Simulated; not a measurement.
# B4Ru6Ce2, a composed functional: a self-consistent calculation at fixed positions

Program: an electronic-structure code (development build), plane waves with its own PAW datasets. The cell is a known structure type with other elements put in, then strained and with its atoms displaced. It was generated, and needn't be a real material.

## Input

Lengths are in Å, energies in eV and positions fractional. Keys for the starting density, mixing and convergence are left out.

```yaml
crystal:
  lattice:
    - [2.695302, 4.740535, -0.047234]
    - [-2.636259, 4.706447, 0.005708]
    - [-0.066411, -0.030074, 6.848261]
  atoms:
    - { symbol: B, position: [0.338622, 0.317193, 0.987765] }
    - { symbol: B, position: [0.6887, 0.658309, 0.522225] }
    - { symbol: B, position: [0.673677, 0.648853, 0.001477] }
    - { symbol: B, position: [0.337535, 0.343007, 0.473344] }
    - { symbol: Ru, position: [0.498975, 0.478311, 0.248322] }
    - { symbol: Ru, position: [0.403697, 0.013984, 0.793997] }
    - { symbol: Ru, position: [0.039182, 0.458617, 0.259605] }
    - { symbol: Ru, position: [0.517485, 0.486523, 0.753948] }
    - { symbol: Ru, position: [0.504749, 0.036268, 0.238026] }
    - { symbol: Ru, position: [0.014098, 0.529739, 0.724021] }
    - { symbol: Ce, position: [0.950606, 0.024225, 0.985199] }
    - { symbol: Ce, position: [0.000631, 0.000706, 0.505445] }
kpoints:
  mp_grid: { grid: [4, 4, 3], shift: [0.0, 0.5, 0.0] }
magnetization:
  spin_polarized: false
scf:
  occupations: { method: fermi_dirac }
  lower_state_search: "off"
hamiltonian:
  pseudopotentials: { kind: paw }
  xc: { exchange: { pbe: 0.43, slater: 0.57 }, correlation: lda }
basis:
  ecutwfc: 420
```

## Result

- Free energy: -48608.6461 eV per cell, -4050.7205 eV per atom (its zero depends on the PAW datasets)
- Energy extrapolated to zero smearing: -48608.4442 eV per cell
- Valence electrons: 132
- k-points at the start of the run: 24
- Spin: not polarised

Electrons near each atom are the smooth valence density's integral over a sphere (radii in Å: B 1.15, Ru 1.40, Ce 1.40). The spheres may overlap, only waves up to 11 Å⁻¹ are summed, and the values aren't ionic charges.

| Atom | Electrons |
|---|---|
| B 1 | 3.12 |
| B 2 | 2.76 |
| B 3 | 2.73 |
| B 4 | 3.10 |
| Ru 5 | 15.49 |
| Ru 6 | 15.52 |
| Ru 7 | 15.52 |
| Ru 8 | 15.40 |
| Ru 9 | 15.59 |
| Ru 10 | 15.48 |
| Ce 11 | 9.49 |
| Ce 12 | 9.43 |

Long-wave Fourier components of the smooth valence density, as its integral over the cell times exp(-iG·r), in electrons:

| h k l | d, Å | Re | Im |
|---|---|---|---|
| 0 0 1 | 6.847 | 2.34 | 0.68 |
| 1 1 0 | 4.723 | -12.0 | 3.01 |
| 1 0 0 | 4.667 | -12.5 | -7.27 |
| 0 1 0 | 4.618 | -14.2 | -9.24 |
| 1 1 -1 | 3.904 | -8.36 | -4.02 |
| 1 0 -1 | 3.896 | -10.1 | -2.94 |
| 1 1 1 | 3.872 | 6.73 | 1.85 |
| 0 1 1 | 3.851 | -1.38 | -1.35 |
| 1 0 1 | 3.819 | -4.05 | 3.94 |
| 0 1 -1 | 3.806 | 13.8 | -2.38 |
| 0 0 2 | 3.424 | -44.7 | 3.24 |
| 1 0 -2 | 2.789 | 18.1 | 11.9 |
| 1 1 -2 | 2.783 | 17.3 | -0.69 |
| 0 1 2 | 2.767 | 25.7 | 9.93 |

This state isn't known to be the ground state.
